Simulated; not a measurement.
# PdCoO2, PBE +U: a self-consistent calculation at fixed positions

Program: an electronic-structure code (development build), plane waves with its own PAW datasets. The cell is strained, with displaced atoms. It was generated, and needn't be a real material.

## Input

Lengths are in Å, energies in eV and positions fractional. Keys for the starting density, mixing and convergence are left out.

```yaml
crystal:
  lattice:
    - [1.335402, 2.449571, -0.059532]
    - [-1.433301, 2.506093, -0.032751]
    - [-0.023471, -1.763503, 6.027895]
  atoms:
    - { symbol: Pd, position: [0.980566, 0.013637, 0.015891] }
    - { symbol: Co, position: [0.507676, 0.445356, 0.501989] }
    - { symbol: O, position: [0.026928, 0.19353, 0.358209] }
    - { symbol: O, position: [0.91772, 0.929589, 0.664561] }
kpoints:
  mp_grid: { grid: [8, 7, 3], shift: [0.0, 0.5, 0.5] }
magnetization:
  spin_polarized: true
scf:
  occupations: { method: fermi_dirac }
hamiltonian:
  pseudopotentials: { kind: paw }
  xc: pbe
  hubbard:
    projectors: all-electron-atomic
    sites: [{ species: Co, l: d, u: 2.19, j: 0.52 }]
basis:
  ecutwfc: 420
```

## Result

- Free energy: -13229.6262 eV per cell, -3307.4066 eV per atom (its zero depends on the PAW datasets)
- Energy extrapolated to zero smearing: -13229.5928 eV per cell
- Valence electrons: 47
- k-points at the start of the run: 85
- Spin: collinear, with every site's spin moment under 0.01 μB

Electrons near each atom are the smooth valence density's integral over a sphere (radii in Å: Pd 1.40, Co 1.39, O 0.95). The spheres may overlap, only waves up to 11 Å⁻¹ are summed, and the values aren't ionic charges.

| Atom | Electrons |
|---|---|
| Pd 1 | 17.27 |
| Co 2 | 19.00 |
| O 3 | 5.87 |
| O 4 | 5.76 |

Eigenvalues of the Hubbard occupation matrices (spin up; spin down):

- Co 2 3d: 0.51 0.53 0.94 0.96 0.97; 0.51 0.53 0.94 0.96 0.97

Long-wave Fourier components of the smooth valence density, as its integral over the cell times exp(-iG·r), in electrons:

| h k l | d, Å | Re | Im |
|---|---|---|---|
| 0 0 1 | 5.993 | -5.94 | -0.93 |
| 0 0 2 | 2.997 | 20.9 | -2.21 |
| 1 1 -1 | 2.465 | 2.87 | -2.65 |
| 0 1 0 | 2.435 | 3.73 | -6.47 |
| 0 1 -1 | 2.372 | 20.9 | 3.42 |
| 1 1 0 | 2.364 | 22.3 | 2.88 |
| 1 0 0 | 2.343 | 4.88 | 2.81 |
| 1 0 -1 | 2.316 | 17.7 | 1.15 |
| 1 1 -2 | 2.204 | 11.3 | 5.75 |
| 0 1 1 | 2.156 | 11.8 | 4.71 |
| 1 0 1 | 2.069 | 12.6 | -0.98 |
| 0 1 -2 | 2.030 | -7.02 | -1.27 |
| 1 0 -2 | 2.014 | -6.16 | 1.39 |
| 1 1 1 | 2.004 | -7.44 | -1.51 |

This state isn't known to be the ground state.
